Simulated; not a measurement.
# La2H6Co4N2, PBE: a self-consistent calculation at fixed positions

Program: an electronic-structure code (development build), plane waves with its own PAW datasets. The cell is a stack of two films. It was generated, and needn't be a real material.

## Input

Lengths are in Å, energies in eV and positions fractional. Keys for the starting density, mixing and convergence are left out.

```yaml
crystal:
  lattice:
    - [4.001936, 0.010317, -0.063986]
    - [-0.010654, -4.275867, 0.121601]
    - [-0.160058, -0.294547, 9.565737]
  atoms:
    - { symbol: La, position: [0.234948, 0.251166, 0.062674] }
    - { symbol: La, position: [0.178557, 0.243234, 0.356685] }
    - { symbol: H, position: [0.16857, 0.742336, 0.226801] }
    - { symbol: H, position: [0.179572, 0.750704, 0.507416] }
    - { symbol: H, position: [0.708221, 0.695008, 0.082846] }
    - { symbol: H, position: [0.738446, 0.721109, 0.396036] }
    - { symbol: H, position: [0.718841, 0.275203, 0.218269] }
    - { symbol: H, position: [0.683988, 0.24287, 0.498006] }
    - { symbol: Co, position: [0.667889, 0.519102, 0.891236] }
    - { symbol: Co, position: [0.208033, 0.372727, 0.696416] }
    - { symbol: Co, position: [0.129433, 0.867752, 0.880757] }
    - { symbol: Co, position: [0.648476, 0.025723, 0.70282] }
    - { symbol: "N", position: [0.434063, 0.196294, 0.862111] }
    - { symbol: "N", position: [0.87646, 0.669909, 0.729728] }
kpoints:
  mp_grid: { grid: [5, 4, 2], shift: [0.5, 0.5, 0.0] }
magnetization:
  spin_polarized: false
scf:
  occupations: { method: fermi_dirac }
  lower_state_search: "off"
hamiltonian:
  pseudopotentials: { kind: paw }
  xc: pbe
basis:
  ecutwfc: 420
```

## Result

- Free energy: -33863.2457 eV per cell, -2418.8033 eV per atom (its zero depends on the PAW datasets)
- Energy extrapolated to zero smearing: -33863.0821 eV per cell
- Valence electrons: 106
- k-points at the start of the run: 20
- Spin: not polarised

Electrons near each atom are the smooth valence density's integral over a sphere (radii in Å: La 1.40, H 0.66, Co 1.39, N 1.02). The spheres may overlap, only waves up to 11 Å⁻¹ are summed, and the values aren't ionic charges.

| Atom | Electrons |
|---|---|
| La 1 | 8.65 |
| La 2 | 8.23 |
| H 3 | 0.62 |
| H 4 | 0.55 |
| H 5 | 0.54 |
| H 6 | 0.52 |
| H 7 | 0.66 |
| H 8 | 0.59 |
| Co 9 | 17.75 |
| Co 10 | 16.92 |
| Co 11 | 17.26 |
| Co 12 | 17.11 |
| N 13 | 5.25 |
| N 14 | 4.93 |

Long-wave Fourier components of the smooth valence density, as its integral over the cell times exp(-iG·r), in electrons:

| h k l | d, Å | Re | Im |
|---|---|---|---|
| 0 0 1 | 9.550 | 18.4 | 46.8 |
| 0 0 2 | 4.775 | -20.4 | 16.3 |
| 0 1 0 | 4.270 | -1.42 | -11.6 |
| 1 0 0 | 4.000 | 0.36 | -8.69 |
| 0 1 1 | 3.987 | -7.11 | 9.21 |
| 0 1 -1 | 3.815 | -1.18 | 7.08 |
| 1 0 -1 | 3.733 | 4.36 | 4.12 |
| 1 0 1 | 3.648 | -5.84 | -4.57 |
| 0 1 2 | 3.281 | -17.3 | 2.47 |
| 0 0 3 | 3.183 | 8.97 | -0.58 |
| 1 0 -2 | 3.117 | 1.68 | -3.55 |
| 0 1 -2 | 3.094 | 8.71 | 9.39 |
| 1 0 2 | 3.018 | -0.31 | 1.60 |
| 1 -1 0 | 2.925 | 11.2 | -8.86 |

This state isn't known to be the ground state.
